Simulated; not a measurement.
# Bi4La2Au2, PBE0: a self-consistent calculation at fixed positions

Program: an electronic-structure code (development build), plane waves with its own PAW datasets. The cell is strained, with displaced atoms. It was generated, and needn't be a real material.

## Input

Lengths are in Å, energies in eV and positions fractional. Keys for the starting density, mixing and convergence are left out.

```yaml
crystal:
  lattice:
    - [4.610219, -0.049276, 0.01754]
    - [-0.049276, 4.677166, -0.053384]
    - [0.037699, -0.114737, 9.886755]
  atoms:
    - { symbol: Bi, position: [0.263915, 0.252977, 0.818074] }
    - { symbol: Bi, position: [0.751626, 0.745676, 0.182426] }
    - { symbol: La, position: [0.735198, 0.751829, 0.76014] }
    - { symbol: La, position: [0.252178, 0.242155, 0.24038] }
    - { symbol: Bi, position: [0.754353, 0.242382, 0.503485] }
    - { symbol: Bi, position: [0.249025, 0.74558, 0.500204] }
    - { symbol: Au, position: [0.742301, 0.256255, 0.997106] }
    - { symbol: Au, position: [0.254983, 0.747278, 0.002132] }
kpoints:
  mp_grid: { grid: [3, 3, 1], shift: [0, 0, 0] }
magnetization:
  spin_polarized: false
scf:
  occupations: { method: fermi_dirac, width: 0.0368 }
hamiltonian:
  pseudopotentials: { kind: paw }
  xc: pbe0
basis:
  ecutwfc: 420
```

## Result

The hybrid ran on the mesh above. Its free energy and density were then corrected to a 4×4×2 mesh, by adding the change that a PBE run showed between the two meshes.

- Free energy: -88400.1534 eV per cell, -11050.0192 eV per atom (its zero depends on the PAW datasets)
- Valence electrons: 120
- k-points at the start of the run: 5
- Spin: not polarised

Electrons near each atom are the smooth valence density's integral over a sphere (radii in Å: Bi 1.40, La 1.40, Au 1.40). The spheres may overlap, only waves up to 11 Å⁻¹ are summed, and the values aren't ionic charges.

| Atom | Electrons |
|---|---|
| Bi 1 | 12.96 |
| Bi 2 | 12.95 |
| La 3 | 8.18 |
| La 4 | 8.17 |
| Bi 5 | 12.87 |
| Bi 6 | 12.87 |
| Au 7 | 17.91 |
| Au 8 | 17.90 |

Long-wave Fourier components of the smooth valence density, as its integral over the cell times exp(-iG·r), in electrons:

| h k l | d, Å | Re | Im |
|---|---|---|---|
| 0 0 1 | 9.885 | 21.0 | 0.39 |
| 0 0 2 | 4.942 | 25.1 | -0.29 |
| 0 1 0 | 4.675 | -0.73 | 0.03 |
| 1 0 0 | 4.609 | -2.45 | 0.01 |
| 0 1 -1 | 4.264 | -8.73 | 0.14 |
| 0 1 1 | 4.190 | 6.30 | -0.16 |
| 1 0 1 | 4.189 | 4.22 | -1.44 |
| 1 0 -1 | 4.166 | -8.03 | 1.42 |
| 0 1 -2 | 3.436 | -13.4 | -0.01 |
| 1 0 2 | 3.383 | 11.9 | -0.79 |
| 1 0 -2 | 3.359 | -11.4 | 0.65 |
| 0 1 2 | 3.358 | 12.0 | -0.02 |
| 1 -1 0 | 3.318 | -16.3 | -0.38 |
| 0 0 3 | 3.295 | -10.3 | 0.86 |

This state isn't known to be the ground state.
